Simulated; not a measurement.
# Hf2Ni4, a composed functional: a self-consistent calculation at fixed positions

Program: an electronic-structure code (development build), plane waves with its own PAW datasets. The cell is a known structure type with other elements put in, at an estimated volume. It was generated, and needn't be a real material.

## Input

Lengths are in Å, energies in eV and positions fractional. Keys for the starting density, mixing and convergence are left out.

```yaml
crystal:
  lattice:
    - [0.0, 3.431226, 3.431226]
    - [3.431226, 0.0, 3.431226]
    - [3.431226, 3.431226, 0.0]
  atoms:
    - { symbol: Hf, position: [0.0, 0.0, 0.0] }
    - { symbol: Hf, position: [0.25, 0.25, 0.25] }
    - { symbol: Ni, position: [0.625, 0.625, 0.625] }
    - { symbol: Ni, position: [0.125, 0.625, 0.625] }
    - { symbol: Ni, position: [0.625, 0.625, 0.125] }
    - { symbol: Ni, position: [0.625, 0.125, 0.625] }
kpoints:
  mp_grid: { grid: [5, 5, 5], shift: [0.0, 0.0, 0.0] }
magnetization:
  spin_polarized: false
scf:
  occupations: { method: gaussian, width: 0.0137 }
  lower_state_search: "off"
hamiltonian:
  pseudopotentials: { kind: paw }
  xc:
    exchange: { pbe: { weight: 1.0, kappa: 0.508, mu: 0.2025 } }
    correlation: { pbe: { weight: 1.0, beta: 0.0347 } }
basis:
  ecutwfc: 420
```

## Result

- Free energy: -54770.8237 eV per cell, -9128.4706 eV per atom (its zero depends on the PAW datasets)
- Energy extrapolated to zero smearing: -54770.8237 eV per cell
- Valence electrons: 124
- k-points at the start of the run: 10
- Spin: not polarised

Electrons near each atom are the smooth valence density's integral over a sphere (radii in Å: Hf 1.40, Ni 1.38). The spheres may overlap, only waves up to 11 Å⁻¹ are summed, and the values aren't ionic charges.

| Atom | Electrons |
|---|---|
| Hf 1 | 24.06 |
| Hf 2 | 24.06 |
| Ni 3 | 18.15 |
| Ni 4 | 18.15 |
| Ni 5 | 18.15 |
| Ni 6 | 18.15 |

Long-wave Fourier components of the smooth valence density, as its integral over the cell times exp(-iG·r), in electrons:

| h k l | d, Å | Re | Im |
|---|---|---|---|
| 1 1 1 | 3.962 | -1.29 | -1.29 |
| 0 0 1 | 3.962 | -1.29 | 1.29 |
| 0 1 0 | 3.962 | -1.29 | 1.29 |
| 1 0 0 | 3.962 | -1.29 | 1.29 |
| 1 1 2 | 2.426 | 29.5 | 0.00 |
| 1 2 1 | 2.426 | 29.5 | 0.00 |
| 1 -1 0 | 2.426 | 29.5 | 0.00 |
| 2 1 1 | 2.426 | 29.5 | 0.00 |
| 0 1 -1 | 2.426 | 29.5 | 0.00 |
| 1 0 -1 | 2.426 | 29.5 | 0.00 |
| 0 2 1 | 2.069 | 27.8 | 27.8 |
| 1 2 2 | 2.069 | 27.8 | -27.8 |
| 2 0 1 | 2.069 | 27.8 | 27.8 |
| 2 1 2 | 2.069 | 27.8 | -27.8 |

This state isn't known to be the ground state.
